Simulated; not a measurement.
# Cl2Ag5S4P, r2SCAN: a self-consistent calculation at fixed positions

Program: an electronic-structure code (development build), plane waves with its own PAW datasets. The cell matches entry 1509917 of the Crystallography Open Database, at 1.028 times its volume per atom.

## Input

Lengths are in Å, energies in eV and positions fractional. Keys for the starting density, mixing and convergence are left out.

```yaml
crystal:
  lattice:
    - [-7.47683349, 0.0, 0.0]
    - [0.0, -5.62251016, 3.15764772]
    - [0.0, 5.62251016, 3.15764772]
  atoms:
    - { symbol: Cl, position: [0.5, 0.29, 0.9436] }
    - { symbol: Cl, position: [0.5, 0.9436, 0.29] }
    - { symbol: Ag, position: [0.7792, 0.68167, 0.06369] }
    - { symbol: Ag, position: [0.2208, 0.06369, 0.68167] }
    - { symbol: Ag, position: [0.2208, 0.68167, 0.06369] }
    - { symbol: Ag, position: [0.7792, 0.06369, 0.68167] }
    - { symbol: S, position: [0.0, 0.11184, 0.40796] }
    - { symbol: S, position: [0.0, 0.40796, 0.11184] }
    - { symbol: Ag, position: [0.5, 0.40207, 0.40207] }
    - { symbol: S, position: [0.7723, 0.6499, 0.6499] }
    - { symbol: S, position: [0.2277, 0.6499, 0.6499] }
    - { symbol: P, position: [0.0, 0.4602, 0.4602] }
kpoints:
  mp_grid: { grid: [3, 3, 3], shift: [0.5, 0.5, 0.5] }
magnetization:
  spin_polarized: false
scf:
  occupations: { method: fermi_dirac }
  lower_state_search: "off"
hamiltonian:
  pseudopotentials: { kind: paw }
  xc: r2scan
basis:
  ecutwfc: 500
```

## Result

- Free energy: -44573.9778 eV per cell, -3714.4981 eV per atom (its zero depends on the PAW datasets)
- Energy extrapolated to zero smearing: -44573.9778 eV per cell
- Valence electrons: 138
- k-points at the start of the run: 8
- Spin: not polarised

Electrons near each atom are the smooth valence density's integral over a sphere (radii in Å: Cl 1.28, Ag 1.40, S 1.32, P 1.39). The spheres may overlap, only waves up to 11 Å⁻¹ are summed, and the values aren't ionic charges.

| Atom | Electrons |
|---|---|
| Cl 1 | 6.23 |
| Cl 2 | 6.23 |
| Ag 3 | 17.95 |
| Ag 4 | 17.95 |
| Ag 5 | 17.95 |
| Ag 6 | 17.95 |
| S 7 | 5.45 |
| S 8 | 5.45 |
| Ag 9 | 17.94 |
| S 10 | 5.47 |
| S 11 | 5.47 |
| P 12 | 5.34 |

Long-wave Fourier components of the smooth valence density, as its integral over the cell times exp(-iG·r), in electrons:

| h k l | d, Å | Re | Im |
|---|---|---|---|
| 1 0 0 | 7.477 | -1.28 | 0.00 |
| 0 1 -1 | 5.622 | -28.8 | 0.00 |
| 0 0 1 | 5.506 | -2.09 | 5.18 |
| 0 1 0 | 5.506 | -2.09 | 5.18 |
| 1 1 -1 | 4.494 | -16.3 | 0.00 |
| 1 -1 1 | 4.494 | -16.3 | 0.00 |
| 1 0 1 | 4.434 | 8.23 | 10.4 |
| 1 0 -1 | 4.434 | 8.23 | -10.4 |
| 1 1 0 | 4.434 | 8.23 | 10.4 |
| 1 -1 0 | 4.434 | 8.23 | -10.4 |
| 2 0 0 | 3.738 | -27.8 | 0.00 |
| 0 1 -2 | 3.223 | -54.5 | 27.0 |
| 0 2 -1 | 3.223 | -54.5 | -27.0 |
| 0 1 1 | 3.158 | -2.08 | 53.5 |

This state isn't known to be the ground state.
